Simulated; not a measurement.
# Ba4, r2SCAN: a self-consistent calculation at fixed positions

Program: an electronic-structure code (development build), plane waves with its own PAW datasets. The cell is strained, with displaced atoms. It was generated, and needn't be a real material.

## Input

Lengths are in Å, energies in eV and positions fractional. Keys for the starting density, mixing and convergence are left out.

```yaml
crystal:
  lattice:
    - [0.016586, 5.088797, 5.069209]
    - [7.593551, -2.537076, 2.552161]
    - [2.518718, 2.534964, -2.516877]
  atoms:
    - { symbol: Ba, position: [0.943644, 0.00169, 0.956321] }
    - { symbol: Ba, position: [0.998613, 0.503481, 0.464786] }
    - { symbol: Ba, position: [0.504194, 0.217666, 0.264061] }
    - { symbol: Ba, position: [0.52599, 0.752613, 0.716626] }
kpoints:
  mp_grid: { grid: [3, 2, 4], shift: [0.0, 0.0, 0.0] }
magnetization:
  spin_polarized: false
scf:
  occupations: { method: fermi_dirac }
  lower_state_search: "off"
hamiltonian:
  pseudopotentials: { kind: paw }
  xc: r2scan
basis:
  ecutwfc: 500
```

## Result

- Free energy: -23857.6098 eV per cell, -5964.4024 eV per atom (its zero depends on the PAW datasets)
- Energy extrapolated to zero smearing: -23857.5130 eV per cell
- Valence electrons: 40
- k-points at the start of the run: 14
- Spin: not polarised

Electrons near each atom are the smooth valence density's integral over a sphere (radii in Å: Ba 1.40). The spheres may overlap, only waves up to 11 Å⁻¹ are summed, and the values aren't ionic charges.

| Atom | Electrons |
|---|---|
| Ba 1 | 7.33 |
| Ba 2 | 7.31 |
| Ba 3 | 7.32 |
| Ba 4 | 7.32 |

Long-wave Fourier components of the smooth valence density, as its integral over the cell times exp(-iG·r), in electrons:

| h k l | d, Å | Re | Im |
|---|---|---|---|
| 0 1 0 | 8.280 | 1.86 | 0.27 |
| 1 0 0 | 7.183 | -0.39 | 4.38 |
| 1 1 0 | 5.430 | -2.77 | 2.36 |
| 1 -1 0 | 5.421 | -0.97 | 2.30 |
| 0 0 1 | 4.307 | -1.64 | 0.18 |
| 0 2 0 | 4.140 | 0.44 | -2.20 |
| 0 1 1 | 4.120 | -0.15 | 0.78 |
| 1 0 1 | 3.703 | -0.03 | 1.62 |
| 1 0 -1 | 3.685 | 2.01 | 1.02 |
| 2 0 0 | 3.591 | 16.4 | 1.29 |
| 1 2 0 | 3.589 | 17.0 | 2.08 |
| 1 -2 0 | 3.584 | 16.9 | -0.56 |
| 1 1 1 | 3.583 | 16.7 | 3.99 |
| 0 1 -1 | 3.579 | 17.0 | -2.02 |

This state isn't known to be the ground state.
